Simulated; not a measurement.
# Se4Er2Rb2LiVF6, a composed functional: a self-consistent calculation at fixed positions

Program: an electronic-structure code (development build), plane waves with its own PAW datasets. The cell is a stack of two films. It was generated, and needn't be a real material.

## Input

Lengths are in Å, energies in eV and positions fractional. Keys for the starting density, mixing and convergence are left out.

```yaml
crystal:
  lattice:
    - [4.733062, 0.027267, -0.026927]
    - [-2.175669, 4.020238, -0.050848]
    - [-0.100431, -0.280059, 17.97686]
  atoms:
    - { symbol: Se, position: [0.819811, 0.054675, 0.293846] }
    - { symbol: Se, position: [0.469348, 0.394208, 0.632642] }
    - { symbol: Se, position: [0.496225, 0.394508, 0.151073] }
    - { symbol: Se, position: [0.150433, 0.733904, 0.504614] }
    - { symbol: Er, position: [0.177358, 0.761596, 0.226243] }
    - { symbol: Er, position: [0.775714, 0.059741, 0.570377] }
    - { symbol: Rb, position: [0.79975, 0.013883, 0.057265] }
    - { symbol: Rb, position: [0.496247, 0.395849, 0.399105] }
    - { symbol: Li, position: [0.625262, 0.893201, 0.759707] }
    - { symbol: V, position: [0.996364, 0.587931, 0.908525] }
    - { symbol: F, position: [0.764104, 0.745257, 0.88005] }
    - { symbol: F, position: [0.669951, 0.315114, 0.976857] }
    - { symbol: F, position: [0.856273, 0.328442, 0.799679] }
    - { symbol: F, position: [0.195434, 0.388658, 0.935417] }
    - { symbol: F, position: [0.281774, 0.856642, 0.842055] }
    - { symbol: F, position: [0.403795, 0.458973, 0.734158] }
kpoints:
  mp_grid: { grid: [4, 5, 1], shift: [0.0, 0.0, 0.5] }
magnetization:
  spin_polarized: false
scf:
  occupations: { method: fermi_dirac }
  lower_state_search: "off"
hamiltonian:
  pseudopotentials: { kind: paw }
  xc: { exchange: { rpw86: 0.38, pbe: 0.62 }, correlation: pbesol }
basis:
  ecutwfc: 420
```

## Result

- Free energy: -60797.4256 eV per cell, -3799.8391 eV per atom (its zero depends on the PAW datasets)
- Energy extrapolated to zero smearing: -60796.7455 eV per cell
- Valence electrons: 184
- k-points at the start of the run: 11
- Spin: not polarised

Electrons near each atom are the smooth valence density's integral over a sphere (radii in Å: Se 1.40, Er 1.40, Rb 1.40, Li 1.40, V 1.40, F 0.96). The spheres may overlap, only waves up to 11 Å⁻¹ are summed, and the values aren't ionic charges.

| Atom | Electrons |
|---|---|
| Se 1 | 15.07 |
| Se 2 | 15.15 |
| Se 3 | 15.06 |
| Se 4 | 15.06 |
| Er 5 | 19.87 |
| Er 6 | 19.95 |
| Rb 7 | 7.57 |
| Rb 8 | 7.51 |
| Li 9 | 3.34 |
| V 10 | 14.27 |
| F 11 | 6.78 |
| F 12 | 6.72 |
| F 13 | 6.64 |
| F 14 | 6.77 |
| F 15 | 6.70 |
| F 16 | 6.68 |

Long-wave Fourier components of the smooth valence density, as its integral over the cell times exp(-iG·r), in electrons:

| h k l | d, Å | Re | Im |
|---|---|---|---|
| 0 0 1 | 17.969 | -2.22 | 1.44 |
| 0 0 2 | 8.985 | -3.55 | -8.08 |
| 0 0 3 | 5.990 | -21.7 | 51.9 |
| 0 0 4 | 4.492 | 0.20 | -3.77 |
| 1 0 0 | 4.175 | -0.80 | 8.27 |
| 1 0 -1 | 4.089 | 12.6 | 5.07 |
| 1 0 1 | 4.044 | -2.78 | -5.24 |
| 0 1 0 | 4.031 | -10.1 | -0.06 |
| 1 -1 0 | 3.987 | -10.4 | 0.44 |
| 0 1 -1 | 3.960 | -26.9 | 15.1 |
| 0 1 1 | 3.908 | -9.35 | -15.3 |
| 1 -1 1 | 3.898 | -7.60 | -8.43 |
| 1 -1 -1 | 3.886 | 4.32 | -14.9 |
| 1 0 -2 | 3.822 | 7.63 | -16.5 |

This state isn't known to be the ground state.
